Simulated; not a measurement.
# Mn2P2Li2, PBE: a self-consistent calculation at fixed positions

Program: an electronic-structure code (development build), plane waves with its own PAW datasets. The cell matches entry 1534138 of the Crystallography Open Database, at 0.997 times its volume per atom.

## Input

Lengths are in Å, energies in eV and positions fractional. Keys for the starting density, mixing and convergence are left out.

```yaml
crystal:
  lattice:
    - [4.128476, 0.0, 0.0]
    - [0.0, 4.128476, 0.0]
    - [0.0, 0.0, 5.950479]
  atoms:
    - { symbol: Mn, position: [0.0, 0.0, 0.0] }
    - { symbol: Mn, position: [0.5, 0.5, 0.0] }
    - { symbol: P, position: [0.0, 0.5, 0.7638] }
    - { symbol: P, position: [0.5, 0.0, 0.2362] }
    - { symbol: Li, position: [0.0, 0.0, 0.5] }
    - { symbol: Li, position: [0.5, 0.5, 0.5] }
kpoints:
  mp_grid: { grid: [4, 4, 3], shift: [0.0, 0.0, 0.0] }
magnetization:
  spin_polarized: false
scf:
  occupations: { method: fermi_dirac }
  lower_state_search: "off"
hamiltonian:
  pseudopotentials: { kind: paw }
  xc: pbe
basis:
  ecutwfc: 420
```

## Result

- Free energy: -9719.6309 eV per cell, -1619.9385 eV per atom (its zero depends on the PAW datasets)
- Energy extrapolated to zero smearing: -9719.4889 eV per cell
- Valence electrons: 46
- k-points at the start of the run: 12
- Spin: not polarised

Electrons near each atom are the smooth valence density's integral over a sphere (radii in Å: Mn 1.40, P 1.39, Li 1.40). The spheres may overlap, only waves up to 11 Å⁻¹ are summed, and the values aren't ionic charges.

| Atom | Electrons |
|---|---|
| Mn 1 | 14.34 |
| Mn 2 | 14.34 |
| P 3 | 4.58 |
| P 4 | 4.58 |
| Li 5 | 2.76 |
| Li 6 | 2.76 |

Long-wave Fourier components of the smooth valence density, as its integral over the cell times exp(-iG·r), in electrons:

| h k l | d, Å | Re | Im |
|---|---|---|---|
| 0 0 1 | 5.950 | 22.6 | 0.00 |
| 0 1 1 | 3.392 | 0.00 | -4.48 |
| 0 1 -1 | 3.392 | 0.00 | 4.48 |
| 1 0 1 | 3.392 | 0.00 | 4.48 |
| 1 0 -1 | 3.392 | 0.00 | -4.48 |
| 0 0 2 | 2.975 | 20.8 | 0.00 |
| 1 1 0 | 2.919 | 20.6 | 0.00 |
| 1 -1 0 | 2.919 | 20.6 | 0.00 |
| 1 1 1 | 2.621 | 15.3 | 0.00 |
| 1 1 -1 | 2.621 | 15.3 | 0.00 |
| 1 -1 1 | 2.621 | 15.3 | 0.00 |
| 1 -1 -1 | 2.621 | 15.3 | 0.00 |
| 0 1 2 | 2.414 | 0.00 | -0.30 |
| 0 1 -2 | 2.414 | 0.00 | 0.30 |

This state isn't known to be the ground state.
